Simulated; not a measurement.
# Dy2Rh4, r2SCANh: a self-consistent calculation at fixed positions

Program: an electronic-structure code (development build), plane waves with its own PAW datasets. The cell is a known structure type with other elements put in, at an estimated volume. It was generated, and needn't be a real material.

## Input

Lengths are in Å, energies in eV and positions fractional. Keys for the starting density, mixing and convergence are left out.

```yaml
crystal:
  lattice:
    - [0.0, 3.796771, 3.796771]
    - [3.796771, 0.0, 3.796771]
    - [3.796771, 3.796771, 0.0]
  atoms:
    - { symbol: Dy, position: [0.0, 0.0, 0.0] }
    - { symbol: Dy, position: [0.25, 0.25, 0.25] }
    - { symbol: Rh, position: [0.625, 0.625, 0.625] }
    - { symbol: Rh, position: [0.125, 0.625, 0.625] }
    - { symbol: Rh, position: [0.625, 0.625, 0.125] }
    - { symbol: Rh, position: [0.625, 0.125, 0.625] }
kpoints:
  mp_grid: { grid: [3, 3, 3], shift: [0, 0, 0] }
magnetization:
  spin_polarized: false
scf:
  occupations: { method: fermi_dirac }
hamiltonian:
  pseudopotentials: { kind: paw }
  xc: r2scanh
basis:
  ecutwfc: 500
```

## Result

The hybrid ran on the mesh above. Its free energy and density were then corrected to a 4×4×4 mesh, by adding the change that an r2SCAN run showed between the two meshes.

- Free energy: -46884.1472 eV per cell, -7814.0245 eV per atom (its zero depends on the PAW datasets)
- Valence electrons: 108
- Spin: not polarised

Electrons near each atom are the smooth valence density's integral over a sphere (radii in Å: Dy 1.40, Rh 1.40). The spheres may overlap, only waves up to 11 Å⁻¹ are summed, and the values aren't ionic charges.

| Atom | Electrons |
|---|---|
| Dy 1 | 17.83 |
| Dy 2 | 17.83 |
| Rh 3 | 16.38 |
| Rh 4 | 16.38 |
| Rh 5 | 16.38 |
| Rh 6 | 16.38 |

Long-wave Fourier components of the smooth valence density, as its integral over the cell times exp(-iG·r), in electrons:

| h k l | d, Å | Re | Im |
|---|---|---|---|
| 0 0 1 | 4.384 | -3.66 | 3.66 |
| 0 1 0 | 4.384 | -3.64 | 3.64 |
| 1 0 0 | 4.384 | -3.65 | 3.65 |
| 1 1 1 | 4.384 | -3.65 | -3.65 |
| 0 1 -1 | 2.685 | 23.0 | 0.00 |
| 1 0 -1 | 2.685 | 22.9 | 0.00 |
| 1 1 2 | 2.685 | 22.9 | 0.00 |
| 1 -1 0 | 2.685 | 23.0 | 0.00 |
| 1 2 1 | 2.685 | 23.0 | 0.00 |
| 2 1 1 | 2.685 | 23.0 | 0.00 |
| 0 1 2 | 2.289 | 21.4 | 21.4 |
| 0 2 1 | 2.289 | 21.5 | 21.5 |
| 1 0 2 | 2.289 | 21.4 | 21.4 |
| 1 1 -1 | 2.289 | 21.4 | -21.4 |

This state isn't known to be the ground state.
